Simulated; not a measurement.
# Bi2Tl2, PBE: a self-consistent calculation at fixed positions

Program: an electronic-structure code (development build), plane waves with its own PAW datasets. The cell is a known structure type with other elements put in, then strained and with its atoms displaced. It was generated, and needn't be a real material.

## Input

Lengths are in Å, energies in eV and positions fractional. Keys for the starting density, mixing and convergence are left out.

```yaml
crystal:
  lattice:
    - [2.50494, 4.326638, 0.040576]
    - [-2.473392, 4.308424, 0.011933]
    - [0.046176, 0.048873, 8.075294]
  atoms:
    - { symbol: Bi, position: [0.328366, 0.338392, 0.383463] }
    - { symbol: Bi, position: [0.683737, 0.665353, 0.882205] }
    - { symbol: Tl, position: [0.33958, 0.336254, 0.00943] }
    - { symbol: Tl, position: [0.6653, 0.676978, 0.491691] }
kpoints:
  mp_grid: { grid: [4, 4, 3], shift: [0.0, 0.0, 0.0] }
magnetization:
  spin_polarized: false
scf:
  occupations: { method: gaussian, width: 0.2267 }
  lower_state_search: "off"
hamiltonian:
  pseudopotentials: { kind: paw }
  xc: pbe
basis:
  ecutwfc: 420
```

## Result

- Free energy: -47680.4338 eV per cell, -11920.1085 eV per atom (its zero depends on the PAW datasets)
- Energy extrapolated to zero smearing: -47680.4198 eV per cell
- Valence electrons: 56
- k-points at the start of the run: 26
- Spin: not polarised

Electrons near each atom are the smooth valence density's integral over a sphere (radii in Å: Bi 1.40, Tl 1.40). The spheres may overlap, only waves up to 11 Å⁻¹ are summed, and the values aren't ionic charges.

| Atom | Electrons |
|---|---|
| Bi 1 | 12.85 |
| Bi 2 | 12.81 |
| Tl 3 | 11.27 |
| Tl 4 | 11.27 |

Long-wave Fourier components of the smooth valence density, as its integral over the cell times exp(-iG·r), in electrons:

| h k l | d, Å | Re | Im |
|---|---|---|---|
| 0 0 1 | 8.075 | -0.06 | -1.21 |
| 1 0 0 | 4.326 | -19.1 | 0.50 |
| 1 1 0 | 4.317 | -20.9 | 1.11 |
| 0 1 0 | 4.299 | -20.0 | 0.49 |
| 0 0 2 | 4.037 | 19.7 | 20.2 |
| 1 0 1 | 3.839 | -11.6 | -0.60 |
| 1 1 1 | 3.826 | 11.4 | 2.47 |
| 0 1 -1 | 3.801 | 10.8 | -3.09 |
| 0 1 1 | 3.789 | -11.7 | -1.96 |
| 1 1 -1 | 3.788 | -10.8 | 2.67 |
| 1 0 -1 | 3.788 | 12.1 | -2.45 |
| 1 0 2 | 2.975 | -9.31 | -6.72 |
| 1 1 2 | 2.967 | -6.67 | -7.90 |
| 0 1 -2 | 2.949 | -5.81 | 8.05 |

This state isn't known to be the ground state.
